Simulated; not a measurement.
# Rb6Au2O2, r2SCAN: a self-consistent calculation at fixed positions

Program: an electronic-structure code (development build), plane waves with its own PAW datasets. The cell is strained, with displaced atoms. It was generated, and needn't be a real material.

## Input

Lengths are in Å, energies in eV and positions fractional. Keys for the starting density, mixing and convergence are left out.

```yaml
crystal:
  lattice:
    - [11.157134, -0.191824, -0.066774]
    - [-0.095912, 5.487656, -0.042399]
    - [-0.033387, -0.042399, 5.282061]
  atoms:
    - { symbol: Rb, position: [0.236654, 0.533361, 0.970771] }
    - { symbol: Rb, position: [0.750658, 0.525968, 0.012851] }
    - { symbol: Rb, position: [0.989376, 0.494974, 0.472736] }
    - { symbol: Rb, position: [0.504867, 0.484286, 0.45425] }
    - { symbol: Rb, position: [0.258086, 0.003981, 0.506659] }
    - { symbol: Rb, position: [0.754477, 0.98732, 0.501124] }
    - { symbol: Au, position: [0.004144, 0.003704, 0.017031] }
    - { symbol: Au, position: [0.503912, 0.029924, 0.992544] }
    - { symbol: O, position: [0.249308, 0.492515, 0.498066] }
    - { symbol: O, position: [0.7506, 0.502055, 0.498166] }
kpoints:
  mp_grid: { grid: [2, 4, 4], shift: [0.0, 0.5, 0.0] }
magnetization:
  spin_polarized: false
scf:
  occupations: { method: fermi_dirac }
  lower_state_search: "off"
hamiltonian:
  pseudopotentials: { kind: paw }
  xc: r2scan
basis:
  ecutwfc: 500
```

## Result

- Free energy: -47134.2408 eV per cell, -4713.4241 eV per atom (its zero depends on the PAW datasets)
- Energy extrapolated to zero smearing: -47134.2190 eV per cell
- Valence electrons: 104
- k-points at the start of the run: 16
- Spin: not polarised

Electrons near each atom are the smooth valence density's integral over a sphere (radii in Å: Rb 1.40, Au 1.40, O 0.95). The spheres may overlap, only waves up to 11 Å⁻¹ are summed, and the values aren't ionic charges.

| Atom | Electrons |
|---|---|
| Rb 1 | 7.52 |
| Rb 2 | 7.52 |
| Rb 3 | 7.49 |
| Rb 4 | 7.49 |
| Rb 5 | 7.49 |
| Rb 6 | 7.50 |
| Au 7 | 17.79 |
| Au 8 | 17.79 |
| O 9 | 5.57 |
| O 10 | 5.60 |

Long-wave Fourier components of the smooth valence density, as the integral over the cell of the density times exp(-iG·r), in electrons:

| h k l | d, Å | Re | Im |
|---|---|---|---|
| 1 0 0 | 11.151 | 0.57 | 0.81 |
| 2 0 0 | 5.576 | 7.24 | -1.21 |
| 0 1 0 | 5.485 | 7.17 | -1.66 |
| 0 0 1 | 5.281 | 7.27 | -3.17 |
| 1 -1 0 | 4.991 | 0.13 | -3.95 |
| 1 1 0 | 4.855 | -1.10 | 2.43 |
| 1 0 -1 | 4.797 | -1.49 | 1.10 |
| 1 0 1 | 4.750 | 2.29 | -2.14 |
| 2 -1 0 | 3.980 | 28.4 | 5.85 |
| 2 0 -1 | 3.859 | 28.7 | 0.47 |
| 2 1 0 | 3.844 | 28.0 | -5.88 |
| 0 1 -1 | 3.835 | 28.2 | -1.85 |
| 2 0 1 | 3.810 | 28.7 | -7.45 |
| 0 1 1 | 3.774 | 27.6 | 1.05 |

This state isn't known to be the ground state.
